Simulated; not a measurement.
# P4Cu2Y, PBE: a self-consistent calculation at fixed positions

Program: an electronic-structure code (development build), plane waves with its own PAW datasets. The cell is a crystal's, with a point defect. It was generated, and needn't be a real material.

## Input

Lengths are in Å, energies in eV and positions fractional. Keys for the starting density, mixing and convergence are left out.

```yaml
crystal:
  lattice:
    - [2.592258, 2.630281, 0.010674]
    - [2.579588, -2.617747, -0.019555]
    - [0.016273, -0.054802, -9.381037]
  atoms:
    - { symbol: P, position: [0.249788, 0.233454, 0.995137] }
    - { symbol: P, position: [0.744494, 0.746143, 0.997673] }
    - { symbol: Cu, position: [0.253685, 0.253604, 0.497212], spin: 1.0 }
    - { symbol: Cu, position: [0.752751, 0.7614, 0.500255], spin: 1.0 }
    - { symbol: "Y", position: [0.247099, 0.72592, 0.765371] }
    - { symbol: P, position: [0.27072, 0.743584, 0.344873] }
    - { symbol: P, position: [0.749092, 0.257435, 0.655482] }
kpoints:
  mp_grid: { grid: [5, 5, 2], shift: [0.5, 0.5, 0.0] }
magnetization:
  spin_polarized: true
scf:
  occupations: { method: fermi_dirac }
hamiltonian:
  pseudopotentials: { kind: paw }
  xc: pbe
total_charge: -2
basis:
  ecutwfc: 420
```

## Result

- Free energy: -20103.9243 eV per cell, -2871.9892 eV per atom (its zero depends on the PAW datasets)
- Energy extrapolated to zero smearing: -20103.8549 eV per cell
- Valence electrons: 71
- k-points at the start of the run: 26
- Spin: collinear, with every site's spin moment under 0.01 μB

Electrons near each atom are the smooth valence density's integral over a sphere (radii in Å: P 1.39, Cu 1.40, Y 1.40). The spheres may overlap, only waves up to 11 Å⁻¹ are summed, and the values aren't ionic charges.

| Atom | Electrons |
|---|---|
| P 1 | 4.59 |
| P 2 | 4.57 |
| Cu 3 | 19.20 |
| Cu 4 | 19.21 |
| Y 5 | 9.31 |
| P 6 | 4.68 |
| P 7 | 5.07 |

Long-wave Fourier components of the smooth valence density, as its integral over the cell times exp(-iG·r), in electrons:

| h k l | d, Å | Re | Im |
|---|---|---|---|
| 0 0 1 | 9.380 | -31.8 | 9.87 |
| 0 0 2 | 4.690 | 30.0 | 2.37 |
| 1 0 0 | 3.693 | -0.40 | -6.49 |
| 0 1 0 | 3.675 | -0.25 | 6.38 |
| 1 0 -1 | 3.443 | -1.75 | -0.98 |
| 0 1 1 | 3.434 | -2.93 | -0.29 |
| 1 0 1 | 3.429 | 2.16 | -0.27 |
| 0 1 -1 | 3.409 | 1.84 | 1.56 |
| 0 0 3 | 3.127 | -23.7 | -5.80 |
| 1 0 -2 | 2.909 | -4.85 | 5.17 |
| 0 1 2 | 2.908 | -1.83 | -5.04 |
| 1 0 2 | 2.893 | 4.48 | 4.74 |
| 0 1 -2 | 2.878 | 5.02 | -4.73 |
| 1 -1 0 | 2.624 | 22.9 | 1.36 |

This state isn't known to be the ground state.
